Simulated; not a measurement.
# Ta2CBi2IO4Lu, PBEsol: a self-consistent calculation at fixed positions

Program: an electronic-structure code (development build), plane waves with its own PAW datasets. The cell is a stack of two films. It was generated, and needn't be a real material.

## Input

Lengths are in Å, energies in eV and positions fractional. Keys for the starting density, mixing and convergence are left out.

```yaml
crystal:
  lattice:
    - [3.489111, -0.023312, -0.036612]
    - [-0.798422, 3.424514, -0.01003]
    - [-0.17395, -0.091843, 16.913379]
  atoms:
    - { symbol: Ta, position: [0.490814, 0.362756, 0.162509] }
    - { symbol: Ta, position: [0.815889, 0.019413, 0.055538] }
    - { symbol: C, position: [0.156108, 0.663086, 0.112565] }
    - { symbol: Bi, position: [0.597345, 0.195196, 0.339757] }
    - { symbol: Bi, position: [0.650984, 0.209301, 0.729642] }
    - { symbol: I, position: [0.100076, 0.690621, 0.910607] }
    - { symbol: O, position: [0.60121, 0.707282, 0.424093] }
    - { symbol: O, position: [0.138566, 0.223411, 0.433334] }
    - { symbol: O, position: [0.598645, 0.755365, 0.639086] }
    - { symbol: O, position: [0.119852, 0.220531, 0.635885] }
    - { symbol: Lu, position: [0.102635, 0.712037, 0.532151] }
kpoints:
  mp_grid: { grid: [5, 5, 1], shift: [0.5, 0.0, 0.0] }
magnetization:
  spin_polarized: false
scf:
  occupations: { method: fermi_dirac }
  lower_state_search: "off"
hamiltonian:
  pseudopotentials: { kind: paw }
  xc: pbesol
basis:
  ecutwfc: 420
```

## Result

- Free energy: -68625.9657 eV per cell, -6238.7242 eV per atom (its zero depends on the PAW datasets)
- Energy extrapolated to zero smearing: -68625.8624 eV per cell
- Valence electrons: 126
- k-points at the start of the run: 13
- Spin: not polarised

Electrons near each atom are the smooth valence density's integral over a sphere (radii in Å: Ta 1.40, C 1.06, Bi 1.40, I 1.40, O 0.95, Lu 1.40). The spheres may overlap, only waves up to 11 Å⁻¹ are summed, and the values aren't ionic charges.

| Atom | Electrons |
|---|---|
| Ta 1 | 11.47 |
| Ta 2 | 11.23 |
| C 3 | 3.90 |
| Bi 4 | 12.77 |
| Bi 5 | 12.71 |
| I 6 | 15.10 |
| O 7 | 5.56 |
| O 8 | 5.55 |
| O 9 | 5.54 |
| O 10 | 5.53 |
| Lu 11 | 22.75 |

Long-wave Fourier components of the smooth valence density, as its integral over the cell times exp(-iG·r), in electrons:

| h k l | d, Å | Re | Im |
|---|---|---|---|
| 0 0 1 | 16.910 | -16.6 | 2.15 |
| 0 0 2 | 8.455 | 19.1 | -10.4 |
| 0 0 3 | 5.637 | -3.22 | -3.72 |
| 0 0 4 | 4.228 | -10.7 | 3.26 |
| 0 1 0 | 3.419 | -1.49 | 7.07 |
| 1 0 0 | 3.392 | 7.29 | -2.62 |
| 0 0 5 | 3.382 | -20.0 | 18.8 |
| 0 1 -1 | 3.358 | 13.1 | -5.23 |
| 0 1 1 | 3.344 | -9.20 | -4.89 |
| 1 0 -1 | 3.341 | -5.06 | -5.80 |
| 1 0 1 | 3.311 | 1.96 | 20.3 |
| 0 1 -2 | 3.182 | -1.50 | 33.0 |
| 1 0 -2 | 3.173 | 29.5 | -17.1 |
| 0 1 2 | 3.158 | -2.42 | 32.2 |

This state isn't known to be the ground state.
